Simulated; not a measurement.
# Cs3AlF6, PBE: a self-consistent calculation at fixed positions

Program: an electronic-structure code (development build), plane waves with its own PAW datasets. The cell is strained, with displaced atoms. It was generated, and needn't be a real material.

## Input

Lengths are in Å, energies in eV and positions fractional. Keys for the starting density, mixing and convergence are left out.

```yaml
crystal:
  lattice:
    - [0.004939, 4.589606, 4.659103]
    - [4.707555, 0.000986, 4.663056]
    - [4.617002, 4.503007, 0.091539]
  atoms:
    - { symbol: Cs, position: [0.226832, 0.241258, 0.262635] }
    - { symbol: Cs, position: [0.753072, 0.753036, 0.794449] }
    - { symbol: Cs, position: [0.025124, 0.980556, 0.99219] }
    - { symbol: Al, position: [0.496441, 0.519252, 0.476966] }
    - { symbol: F, position: [0.313995, 0.686241, 0.313] }
    - { symbol: F, position: [0.313757, 0.669446, 0.690028] }
    - { symbol: F, position: [0.679693, 0.318624, 0.682709] }
    - { symbol: F, position: [0.757156, 0.277755, 0.275748] }
    - { symbol: F, position: [0.320591, 0.32477, 0.679764] }
    - { symbol: F, position: [0.668873, 0.72103, 0.328612] }
kpoints:
  mp_grid: { grid: [4, 4, 4], shift: [0.0, 0.5, 0.5] }
magnetization:
  spin_polarized: false
scf:
  occupations: { method: fermi_dirac }
  lower_state_search: "off"
hamiltonian:
  pseudopotentials: { kind: paw }
  xc: pbe
basis:
  ecutwfc: 420
```

## Result

- Free energy: -22412.7203 eV per cell, -2241.2720 eV per atom (its zero depends on the PAW datasets)
- Energy extrapolated to zero smearing: -22412.7203 eV per cell
- Valence electrons: 72
- k-points at the start of the run: 32
- Spin: not polarised

Electrons near each atom are the smooth valence density's integral over a sphere (radii in Å: Cs 1.40, Al 1.40, F 0.96). The spheres may overlap, only waves up to 11 Å⁻¹ are summed, and the values aren't ionic charges.

| Atom | Electrons |
|---|---|
| Cs 1 | 6.70 |
| Cs 2 | 6.70 |
| Cs 3 | 6.74 |
| Al 4 | 6.35 |
| F 5 | 6.85 |
| F 6 | 6.81 |
| F 7 | 6.77 |
| F 8 | 6.70 |
| F 9 | 6.80 |
| F 10 | 6.77 |

Long-wave Fourier components of the smooth valence density, as its integral over the cell times exp(-iG·r), in electrons:

| h k l | d, Å | Re | Im |
|---|---|---|---|
| 1 1 1 | 5.355 | -13.3 | 0.55 |
| 0 1 0 | 5.353 | -8.96 | 0.82 |
| 1 0 0 | 5.349 | -8.34 | -0.70 |
| 0 0 1 | 5.215 | -9.05 | -0.33 |
| 0 1 1 | 4.658 | 11.4 | -2.37 |
| 1 1 0 | 4.614 | 12.8 | -0.85 |
| 1 0 1 | 4.545 | 13.1 | -0.86 |
| 1 2 1 | 3.313 | 5.73 | 0.65 |
| 1 -1 0 | 3.284 | 5.23 | 5.02 |
| 2 1 1 | 3.270 | 6.12 | -2.09 |
| 1 0 -1 | 3.244 | 5.62 | 3.98 |
| 1 1 2 | 3.223 | 4.99 | -5.00 |
| 0 1 -1 | 3.207 | 6.22 | 3.32 |
| 0 2 1 | 2.826 | 2.95 | 5.36 |

This state isn't known to be the ground state.
